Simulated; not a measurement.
# SeO2Yb2, a composed functional +U: a self-consistent calculation at fixed positions

Program: an electronic-structure code (development build), plane waves with its own PAW datasets. The cell is a slab in vacuum. It was generated, and needn't be a real material.

## Input

Lengths are in Å, energies in eV and positions fractional. Keys for the starting density, mixing and convergence are left out.

```yaml
crystal:
  lattice:
    - [3.868828, 0.0, 0.0]
    - [-2.007534, 7.546865, 0.0]
    - [0.0, 0.0, 19.01991672]
  atoms:
    - { symbol: Se, position: [0.293558, 0.829969, 0.55310004] }
    - { symbol: O, position: [0.628981, 0.470609, 0.53289716] }
    - { symbol: O, position: [0.012175, 0.221806, 0.54968576] }
    - { symbol: Yb, position: [0.453881, 0.219714, 0.482606], spin: 1.0 }
    - { symbol: Yb, position: [0.728218, 0.670851, 0.44689996], spin: -1.0 }
kpoints:
  mp_grid: { grid: [5, 3, 1], shift: [0.0, 0.0, 0.0] }
magnetization:
  spin_polarized: true
scf:
  occupations: { method: fermi_dirac }
hamiltonian:
  pseudopotentials: { kind: paw }
  xc: { exchange: r2scan, correlation: pbe }
  hubbard: { sites: [{ species: Yb, l: f, u_eff: 3.33 }], projectors: atomic }
efield:
  axis: 3
  dipole_correction: true
  amplitude: 0.004
basis:
  ecutwfc: 500
```

## Result

- Free energy: -34219.4799 eV per cell, -6843.8960 eV per atom (its zero depends on the PAW datasets)
- Energy extrapolated to zero smearing: -34219.4137 eV per cell
- Valence electrons: 76
- k-points at the start of the run: 8
- Spin: collinear
- Total spin moment of the cell: about 2.7 μB

Electrons near each atom are the smooth valence density's integral over a sphere (radii in Å: Se 1.40, O 0.95, Yb 1.40). The spheres may overlap, only waves up to 11 Å⁻¹ are summed, and the values aren't ionic charges. The spin moments are the program's own, from other spheres that don't overlap.

| Atom | Electrons | Spin moment, μB |
|---|---|---|
| Se 1 | 14.73 | 0.22 |
| O 2 | 5.53 | 0.36 |
| O 3 | 5.42 | 0.75 |
| Yb 4 | 21.98 | 0.81 |
| Yb 5 | 22.06 | 0.13 |

Long-wave Fourier components of the smooth valence density, as the integral over the cell of the density times exp(-iG·r), in electrons:

| h k l | d, Å | Re | Im |
|---|---|---|---|
| 0 0 1 | 19.020 | -72.4 | -1.87 |
| 0 0 2 | 9.510 | 62.3 | 3.41 |
| 0 1 0 | 7.547 | -4.05 | 4.01 |
| 0 1 1 | 7.015 | 5.42 | 1.76 |
| 0 1 -1 | 7.015 | 2.08 | -7.12 |
| 0 0 3 | 6.340 | -47.9 | -4.59 |
| 0 1 2 | 5.912 | -5.92 | -9.01 |
| 0 1 -2 | 5.912 | 0.02 | 6.93 |
| 0 1 3 | 4.854 | 5.39 | 16.4 |
| 0 1 -3 | 4.854 | -1.73 | -3.60 |
| 0 0 4 | 4.755 | 31.7 | 5.56 |
| 0 1 4 | 4.023 | -3.76 | -22.6 |
| 0 1 -4 | 4.023 | 2.66 | -1.99 |
| 0 0 5 | 3.804 | -15.8 | -6.38 |

This state isn't known to be the ground state.
